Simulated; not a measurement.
# C2H4Cl2O2, r2SCAN: a self-consistent calculation at fixed positions

Program: an electronic-structure code (development build), plane waves with its own PAW datasets. The cell is a known structure type with other elements put in, at an estimated volume. It was generated, and needn't be a real material.

## Input

Lengths are in Å, energies in eV and positions fractional. Keys for the starting density, mixing and convergence are left out.

```yaml
crystal:
  lattice:
    - [6.734275, 0.0, 0.0]
    - [0.0, 4.127276, 0.0]
    - [-1.560796, 0.0, 4.745805]
  atoms:
    - { symbol: C, position: [0.1916, 0.8602, 0.3506] }
    - { symbol: C, position: [0.8084, 0.3602, 0.6494] }
    - { symbol: H, position: [0.15, 0.6089, 0.292] }
    - { symbol: H, position: [0.85, 0.1089, 0.708] }
    - { symbol: H, position: [0.265, 0.894, 0.572] }
    - { symbol: H, position: [0.735, 0.394, 0.428] }
    - { symbol: Cl, position: [0.3661, 0.9939, 0.1699] }
    - { symbol: Cl, position: [0.6339, 0.4939, 0.8301] }
    - { symbol: O, position: [0.014, 0.0425, 0.2628] }
    - { symbol: O, position: [0.986, 0.5425, 0.7372] }
kpoints:
  mp_grid: { grid: [3, 4, 4], shift: [0.5, 0.5, 0.5] }
magnetization:
  spin_polarized: false
scf:
  occupations: { method: fermi_dirac }
  lower_state_search: "off"
hamiltonian:
  pseudopotentials: { kind: paw }
  xc: r2scan
total_charge: 1
basis:
  ecutwfc: 500
```

## Result

- Free energy: -3865.9942 eV per cell, -386.5994 eV per atom (its zero depends on the PAW datasets)
- Energy extrapolated to zero smearing: -3865.8552 eV per cell
- Valence electrons: 37
- k-points at the start of the run: 12
- Spin: not polarised

Electrons near each atom are the smooth valence density's integral over a sphere (radii in Å: C 1.06, H 0.66, Cl 1.28, O 0.95). The spheres may overlap, only waves up to 11 Å⁻¹ are summed, and the values aren't ionic charges.

| Atom | Electrons |
|---|---|
| C 1 | 4.74 |
| C 2 | 4.74 |
| H 3 | 0.80 |
| H 4 | 0.80 |
| H 5 | 0.84 |
| H 6 | 0.84 |
| Cl 7 | 6.20 |
| Cl 8 | 6.20 |
| O 9 | 5.57 |
| O 10 | 5.57 |

Long-wave Fourier components of the smooth valence density, as its integral over the cell times exp(-iG·r), in electrons:

| h k l | d, Å | Re | Im |
|---|---|---|---|
| 1 0 0 | 6.397 | 6.54 | 0.00 |
| 0 0 1 | 4.746 | -1.27 | 0.00 |
| 1 0 -1 | 4.552 | 7.09 | 0.00 |
| 1 1 0 | 3.468 | 5.16 | -9.91 |
| 1 -1 0 | 3.468 | -5.16 | -9.91 |
| 1 0 1 | 3.344 | -14.2 | 0.00 |
| 2 0 0 | 3.199 | 2.82 | 0.00 |
| 2 0 -1 | 3.147 | 0.79 | 0.00 |
| 0 1 1 | 3.114 | 1.23 | -15.8 |
| 0 1 -1 | 3.114 | -1.23 | 15.8 |
| 1 1 -1 | 3.058 | -1.70 | 4.38 |
| 1 -1 -1 | 3.058 | 1.70 | 4.38 |
| 1 1 1 | 2.598 | -3.37 | -4.52 |
| 1 -1 1 | 2.598 | 3.37 | -4.52 |

This state isn't known to be the ground state.
